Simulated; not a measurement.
# SnCs2I6, PBE: a self-consistent calculation at fixed positions

Program: an electronic-structure code (development build), plane waves with its own PAW datasets. The cell is a known structure type with other elements put in, at an estimated volume. It was generated, and needn't be a real material.

## Input

Lengths are in Å, energies in eV and positions fractional. Keys for the starting density, mixing and convergence are left out.

```yaml
crystal:
  lattice:
    - [0.0, 5.791925, 5.791925]
    - [5.791925, 0.0, 5.791925]
    - [5.791925, 5.791925, 0.0]
  atoms:
    - { symbol: Sn, position: [0.0, 0.0, 0.0] }
    - { symbol: Cs, position: [0.25, 0.25, 0.25] }
    - { symbol: Cs, position: [0.75, 0.75, 0.75] }
    - { symbol: I, position: [0.765, 0.235, 0.235] }
    - { symbol: I, position: [0.235, 0.765, 0.235] }
    - { symbol: I, position: [0.235, 0.765, 0.765] }
    - { symbol: I, position: [0.765, 0.235, 0.765] }
    - { symbol: I, position: [0.235, 0.235, 0.765] }
    - { symbol: I, position: [0.765, 0.765, 0.235] }
kpoints:
  mp_grid: { grid: [3, 3, 3], shift: [0.0, 0.0, 0.0] }
magnetization:
  spin_polarized: false
scf:
  occupations: { method: gaussian, width: 0.1573 }
  lower_state_search: "off"
hamiltonian:
  pseudopotentials: { kind: paw }
  xc: pbe
basis:
  ecutwfc: 420
```

## Result

- Free energy: -62450.6491 eV per cell, -6938.9610 eV per atom (its zero depends on the PAW datasets)
- Energy extrapolated to zero smearing: -62450.6491 eV per cell
- Valence electrons: 134
- k-points at the start of the run: 4
- Spin: not polarised

Electrons near each atom are the smooth valence density's integral over a sphere (radii in Å: Sn 1.40, Cs 1.40, I 1.40). The spheres may overlap, only waves up to 11 Å⁻¹ are summed, and the values aren't ionic charges.

| Atom | Electrons |
|---|---|
| Sn 1 | 12.36 |
| Cs 2 | 6.69 |
| Cs 3 | 6.69 |
| I 4 | 15.15 |
| I 5 | 15.15 |
| I 6 | 15.15 |
| I 7 | 15.15 |
| I 8 | 15.15 |
| I 9 | 15.15 |

Long-wave Fourier components of the smooth valence density, as its integral over the cell times exp(-iG·r), in electrons:

| h k l | d, Å | Re | Im |
|---|---|---|---|
| 0 0 1 | 6.688 | 20.7 | 0.00 |
| 0 1 0 | 6.688 | 20.7 | 0.00 |
| 1 0 0 | 6.688 | 20.7 | 0.00 |
| 1 1 1 | 6.688 | 20.7 | 0.00 |
| 0 1 1 | 5.792 | 28.4 | 0.00 |
| 1 0 1 | 5.792 | 28.4 | 0.00 |
| 1 1 0 | 5.792 | 28.4 | 0.00 |
| 0 1 -1 | 4.096 | -4.91 | 0.00 |
| 1 0 -1 | 4.096 | -4.91 | 0.00 |
| 1 1 2 | 4.096 | -4.91 | 0.00 |
| 1 2 1 | 4.096 | -4.91 | 0.00 |
| 1 -1 0 | 4.096 | -4.91 | 0.00 |
| 2 1 1 | 4.096 | -4.91 | 0.00 |
| 1 1 -1 | 3.493 | 6.99 | 0.00 |

This state isn't known to be the ground state.
